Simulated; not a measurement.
# Re2Ga2Si2, a composed functional +U: a self-consistent calculation at fixed positions

Program: an electronic-structure code (development build), plane waves with its own PAW datasets. The cell is strained, with displaced atoms. It was generated, and needn't be a real material.

## Input

Lengths are in Å, energies in eV and positions fractional. Keys for the starting density, mixing and convergence are left out.

```yaml
crystal:
  lattice:
    - [3.233626, -0.005572, -0.01252]
    - [-0.005572, 3.244545, 0.013745]
    - [-0.031568, 0.034658, 8.141097]
  atoms:
    - { symbol: Re, position: [0.786068, 0.818559, 0.737361] }
    - { symbol: Re, position: [0.250361, 0.234914, 0.265381] }
    - { symbol: Ga, position: [0.267644, 0.304081, 0.938107] }
    - { symbol: Ga, position: [0.722282, 0.684856, 0.080908] }
    - { symbol: Si, position: [0.791872, 0.804079, 0.392625] }
    - { symbol: Si, position: [0.250334, 0.221319, 0.564729] }
kpoints:
  mp_grid: { grid: [6, 6, 3], shift: [0.5, 0.5, 0.0] }
magnetization:
  spin_polarized: false
scf:
  occupations: { method: fermi_dirac }
  lower_state_search: "off"
hamiltonian:
  pseudopotentials: { kind: paw }
  xc:
    exchange: { pbe: { weight: 1.0, kappa: 1.044, mu: 0.2645 } }
    correlation: lyp
  hubbard:
    projectors: all-electron-ortho-atomic
    sites: [{ species: Re, l: d, u_eff: 3.38 }]
basis:
  ecutwfc: 420
```

## Result

- Free energy: -30751.4509 eV per cell, -5125.2418 eV per atom (its zero depends on the PAW datasets)
- Energy extrapolated to zero smearing: -30751.4457 eV per cell
- Valence electrons: 64
- k-points at the start of the run: 54
- Spin: not polarised

Electrons near each atom are the smooth valence density's integral over a sphere (radii in Å: Re 1.40, Ga 1.40, Si 1.40). The spheres may overlap, only waves up to 11 Å⁻¹ are summed, and the values aren't ionic charges.

| Atom | Electrons |
|---|---|
| Re 1 | 13.67 |
| Re 2 | 14.14 |
| Ga 3 | 12.45 |
| Ga 4 | 12.56 |
| Si 5 | 4.04 |
| Si 6 | 3.78 |

Eigenvalues of the Hubbard occupation matrices (for one spin):

- Re 1 5d: 0.50 0.53 0.69 0.69 0.76
- Re 2 5d: 0.49 0.57 0.70 0.74 0.75

Long-wave Fourier components of the smooth valence density, as its integral over the cell times exp(-iG·r), in electrons:

| h k l | d, Å | Re | Im |
|---|---|---|---|
| 0 0 1 | 8.141 | 13.8 | -2.02 |
| 0 0 2 | 4.070 | -6.34 | -0.67 |
| 0 1 0 | 3.244 | -1.54 | -1.15 |
| 1 0 0 | 3.233 | -0.30 | -0.42 |
| 0 1 1 | 3.023 | -14.4 | 2.91 |
| 1 0 -1 | 3.013 | 4.81 | -2.29 |
| 0 1 -1 | 3.005 | 0.54 | -3.40 |
| 1 0 1 | 2.997 | -10.2 | 1.89 |
| 0 0 3 | 2.714 | 7.85 | -0.75 |
| 0 1 2 | 2.548 | 6.20 | -0.57 |
| 1 0 -2 | 2.541 | -16.9 | -2.17 |
| 0 1 -2 | 2.527 | -20.2 | -1.91 |
| 1 0 2 | 2.522 | 11.1 | -1.15 |
| 1 -1 0 | 2.294 | 27.1 | 0.52 |

This state isn't known to be the ground state.
